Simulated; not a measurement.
# Se4Na2, a composed functional: a self-consistent calculation at fixed positions

Program: an electronic-structure code (development build), plane waves with its own PAW datasets. The cell is a known structure type with other elements put in, at an estimated volume. It was generated, and needn't be a real material.

## Input

Lengths are in Å, energies in eV and positions fractional. Keys for the starting density, mixing and convergence are left out.

```yaml
crystal:
  lattice:
    - [0.0, 5.890665, 0.0]
    - [6.16679, 0.0, 0.0]
    - [3.083395, 2.945333, -4.990703]
  atoms:
    - { symbol: Se, position: [0.202, 0.121, 0.0] }
    - { symbol: Se, position: [0.798, 0.879, 0.0] }
    - { symbol: Se, position: [0.298, 0.621, 0.0] }
    - { symbol: Se, position: [0.702, 0.379, 0.0] }
    - { symbol: Na, position: [0.25, 0.25, 0.5] }
    - { symbol: Na, position: [0.75, 0.75, 0.5] }
kpoints:
  mp_grid: { grid: [2, 2, 2], shift: [0, 0, 0] }
magnetization:
  spin_polarized: false
scf:
  occupations: { method: cold, width: 0.0493 }
hamiltonian:
  pseudopotentials: { kind: paw }
  xc:
    exchange: pbe
    correlation: pbe
    exx: { coeff: 0.44, omega: 0.119 }
total_charge: -2
basis:
  ecutwfc: 420
```

## Result

The hybrid ran on the mesh above. Its free energy and density were then corrected to a 4×4×4 mesh, by adding the change that a PBE run showed between the two meshes.

- Free energy: -24851.7226 eV per cell, -4141.9538 eV per atom (its zero depends on the PAW datasets)
- Valence electrons: 84
- k-points at the start of the run: 5
- Spin: not polarised

Electrons near each atom are the smooth valence density's integral over a sphere (radii in Å: Se 1.40, Na 1.40). The spheres may overlap, only waves up to 11 Å⁻¹ are summed, and the values aren't ionic charges.

| Atom | Electrons |
|---|---|
| Se 1 | 14.95 |
| Se 2 | 14.95 |
| Se 3 | 14.95 |
| Se 4 | 14.95 |
| Na 5 | 8.32 |
| Na 6 | 8.32 |

Long-wave Fourier components of the smooth valence density, as its integral over the cell times exp(-iG·r), in electrons:

| h k l | d, Å | Re | Im |
|---|---|---|---|
| 0 0 1 | 4.991 | 39.9 | 0.00 |
| 1 1 1 | 4.260 | 26.1 | 0.00 |
| 1 -1 0 | 4.260 | 26.1 | 0.00 |
| 1 1 0 | 3.240 | -3.97 | 0.00 |
| 1 -1 -1 | 3.240 | -3.97 | 0.00 |
| 1 1 2 | 3.240 | -3.97 | 0.00 |
| 1 -1 1 | 3.240 | -3.97 | 0.00 |
| 0 2 1 | 3.083 | 15.8 | 0.00 |
| 2 0 1 | 2.945 | -22.2 | 0.00 |
| 1 2 1 | 2.635 | -37.9 | 0.00 |
| 1 -2 0 | 2.635 | 37.9 | 0.00 |
| 1 -2 -1 | 2.635 | 37.9 | 0.00 |
| 1 2 2 | 2.635 | -37.9 | 0.00 |
| 0 2 0 | 2.623 | -10.6 | 0.00 |

This state isn't known to be the ground state.
